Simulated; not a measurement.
# AuPd, PBE: a self-consistent calculation at fixed positions

Program: an electronic-structure code (development build), plane waves with its own PAW datasets. The cell is a known structure type with other elements put in, then strained and with its atoms displaced. It was generated, and needn't be a real material.

## Input

Lengths are in Å, energies in eV and positions fractional. Keys for the starting density, mixing and convergence are left out.

```yaml
crystal:
  lattice:
    - [2.786489, -4.9e-05, 0.004487]
    - [-4.9e-05, 2.814846, 0.007375]
    - [0.005489, 0.009022, 3.42125]
  atoms:
    - { symbol: Au, position: [0.027347, 0.970914, 0.947265] }
    - { symbol: Pd, position: [0.462332, 0.503175, 0.477928] }
kpoints:
  mp_grid: { grid: [6, 6, 5], shift: [0.0, 0.5, 0.0] }
magnetization:
  spin_polarized: false
scf:
  occupations: { method: fermi_dirac }
  lower_state_search: "off"
hamiltonian:
  pseudopotentials: { kind: paw }
  xc: pbe
basis:
  ecutwfc: 420
```

## Result

- Free energy: -20121.0104 eV per cell, -10060.5052 eV per atom (its zero depends on the PAW datasets)
- Energy extrapolated to zero smearing: -20120.9888 eV per cell
- Valence electrons: 37
- k-points at the start of the run: 90
- Spin: not polarised

Electrons near each atom are the smooth valence density's integral over a sphere (radii in Å: Au 1.40, Pd 1.40). The spheres may overlap, only waves up to 11 Å⁻¹ are summed, and the values aren't ionic charges.

| Atom | Electrons |
|---|---|
| Au 1 | 18.36 |
| Pd 2 | 17.85 |

Long-wave Fourier components of the smooth valence density, as its integral over the cell times exp(-iG·r), in electrons:

| h k l | d, Å | Re | Im |
|---|---|---|---|
| 0 0 1 | 3.421 | -0.41 | 2.45 |
| 0 1 0 | 2.815 | -0.21 | 2.23 |
| 1 0 0 | 2.787 | 0.11 | -4.45 |
| 0 1 1 | 2.179 | 15.3 | 4.96 |
| 0 1 -1 | 2.168 | 16.1 | -2.49 |
| 1 0 1 | 2.164 | 15.6 | 4.31 |
| 1 0 -1 | 2.157 | 15.2 | -3.03 |
| 1 -1 0 | 1.980 | 13.6 | -0.55 |
| 1 1 0 | 1.980 | 14.0 | 1.64 |
| 1 1 1 | 1.718 | -0.39 | -0.22 |
| 1 -1 -1 | 1.715 | -1.59 | -3.99 |
| 1 -1 1 | 1.713 | -0.01 | -2.31 |
| 0 0 2 | 1.711 | 9.57 | 4.76 |
| 1 1 -1 | 1.709 | -0.69 | -2.08 |

This state isn't known to be the ground state.
